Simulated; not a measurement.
# Cr2S2, HSE06: a self-consistent calculation at fixed positions

Program: an electronic-structure code (development build), plane waves with its own PAW datasets. The cell is strained, with displaced atoms. It was generated, and needn't be a real material.

## Input

Lengths are in Å, energies in eV and positions fractional. Keys for the starting density, mixing and convergence are left out.

```yaml
crystal:
  lattice:
    - [3.245556, 0.093452, 0.051749]
    - [-1.541846, 2.919202, -0.055843]
    - [0.086359, -0.057748, 5.584317]
  atoms:
    - { symbol: Cr, position: [0.968754, 0.043621, 0.955373], spin: 3.0 }
    - { symbol: Cr, position: [0.014066, 0.000429, 0.48774], spin: -3.0 }
    - { symbol: S, position: [0.361253, 0.671785, 0.27739] }
    - { symbol: S, position: [0.678586, 0.360618, 0.759285] }
kpoints:
  mp_grid: { grid: [6, 6, 3], shift: [0, 0, 0] }
magnetization:
  spin_polarized: true
scf:
  occupations: { method: fermi_dirac, width: 0.1018 }
hamiltonian:
  pseudopotentials: { kind: paw }
  xc: hse06
basis:
  ecutwfc: 420
```

## Result

- Free energy: -8560.0409 eV per cell, -2140.0102 eV per atom (its zero depends on the PAW datasets)
- Energy extrapolated to zero smearing: -8560.0259 eV per cell
- Valence electrons: 40
- k-points at the start of the run: 56
- Spin: collinear
- Total spin moment of the cell: about 0.0 μB

Electrons near each atom are the smooth valence density's integral over a sphere (radii in Å: Cr 1.40, S 1.32). The spheres may overlap, only waves up to 11 Å⁻¹ are summed, and the values aren't ionic charges. The spin moments are the program's own, from other spheres that don't overlap.

| Atom | Electrons | Spin moment, μB |
|---|---|---|
| Cr 1 | 13.88 | 2.72 |
| Cr 2 | 13.90 | -2.81 |
| S 3 | 5.78 | 0.02 |
| S 4 | 5.99 | -0.01 |

Long-wave Fourier components of the smooth valence density, as the integral over the cell of the density times exp(-iG·r), in electrons:

| h k l | d, Å | Re | Im |
|---|---|---|---|
| 0 0 1 | 5.581 | -0.99 | 2.51 |
| 0 1 0 | 2.962 | 15.5 | -2.27 |
| 1 0 0 | 2.913 | 15.6 | 1.35 |
| 0 0 2 | 2.791 | 11.9 | 7.34 |
| 1 -1 0 | 2.778 | 15.0 | 3.36 |
| 0 1 -1 | 2.640 | -4.57 | -3.99 |
| 1 0 1 | 2.602 | -4.11 | 4.86 |
| 0 1 1 | 2.593 | 3.33 | -1.34 |
| 1 0 -1 | 2.563 | 3.44 | 0.64 |
| 1 -1 1 | 2.525 | 1.22 | 5.33 |
| 1 -1 -1 | 2.450 | -3.12 | 2.60 |
| 0 1 -2 | 2.054 | 12.5 | -6.03 |
| 1 0 2 | 2.034 | 12.7 | 4.75 |
| 0 1 2 | 2.009 | 13.8 | 2.71 |

This state isn't known to be the ground state. A hybrid can settle in a wrong state on a partly filled d or f shell, so these values are doubtful.
